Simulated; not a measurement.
# Ni2Lu2In4, a composed functional: a self-consistent calculation at fixed positions

Program: an electronic-structure code (development build), plane waves with its own PAW datasets. The cell is a known structure type with other elements put in, then strained and with its atoms displaced. It was generated, and needn't be a real material.

## Input

Lengths are in Å, energies in eV and positions fractional. Keys for the starting density, mixing and convergence are left out.

```yaml
crystal:
  lattice:
    - [4.346086, -0.009741, 0.02698]
    - [2.184725, -5.227266, 0.05861]
    - [-0.047492, 0.066226, -7.594631]
  atoms:
    - { symbol: Ni, position: [0.772567, 0.443847, 0.761236] }
    - { symbol: Ni, position: [0.235026, 0.531223, 0.26509] }
    - { symbol: Lu, position: [0.068831, 0.853064, 0.75413] }
    - { symbol: Lu, position: [0.92361, 0.14641, 0.256257] }
    - { symbol: In, position: [0.332914, 0.307568, 0.955211] }
    - { symbol: In, position: [0.674528, 0.709858, 0.443364] }
    - { symbol: In, position: [0.658603, 0.715566, 0.060522] }
    - { symbol: In, position: [0.331892, 0.30976, 0.547617] }
kpoints:
  mp_grid: { grid: [3, 2, 2], shift: [0, 0, 0] }
magnetization:
  spin_polarized: false
scf:
  occupations: { method: fermi_dirac }
hamiltonian:
  pseudopotentials: { kind: paw }
  xc:
    exchange: pbe
    correlation: pbe
    exx: { coeff: 0.334, omega: 0.163 }
basis:
  ecutwfc: 420
```

## Result

The hybrid ran on the mesh above. Its free energy and density were then corrected to a 5×4×3 mesh, by adding the change that a PBE run showed between the two meshes.

- Free energy: -63554.1933 eV per cell, -7944.2742 eV per atom (its zero depends on the PAW datasets)
- Valence electrons: 138
- k-points at the start of the run: 8
- Spin: not polarised

Electrons near each atom are the smooth valence density's integral over a sphere (radii in Å: Ni 1.38, Lu 1.40, In 1.40). The spheres may overlap, only waves up to 11 Å⁻¹ are summed, and the values aren't ionic charges.

| Atom | Electrons |
|---|---|
| Ni 1 | 17.65 |
| Ni 2 | 17.79 |
| Lu 3 | 22.66 |
| Lu 4 | 22.68 |
| In 5 | 11.54 |
| In 6 | 11.55 |
| In 7 | 11.52 |
| In 8 | 11.59 |

Long-wave Fourier components of the smooth valence density, as its integral over the cell times exp(-iG·r), in electrons:

| h k l | d, Å | Re | Im |
|---|---|---|---|
| 0 0 1 | 7.593 | -0.77 | -1.70 |
| 0 1 0 | 5.222 | -18.1 | -1.60 |
| 0 1 -1 | 4.338 | 12.5 | 0.08 |
| 0 1 1 | 4.268 | -11.1 | 0.47 |
| 1 1 0 | 4.018 | 14.5 | 2.80 |
| 1 0 0 | 4.006 | 20.2 | 0.69 |
| 0 0 2 | 3.797 | -39.7 | 6.91 |
| 1 1 -1 | 3.579 | -4.05 | -4.79 |
| 1 0 -1 | 3.550 | 2.27 | -0.37 |
| 1 0 1 | 3.536 | -4.13 | 3.17 |
| 1 1 1 | 3.525 | 4.45 | 0.34 |
| 0 1 -2 | 3.096 | -2.58 | 4.20 |
| 0 1 2 | 3.046 | -1.16 | -1.88 |
| 1 1 -2 | 2.785 | -47.5 | -1.55 |

This state isn't known to be the ground state.
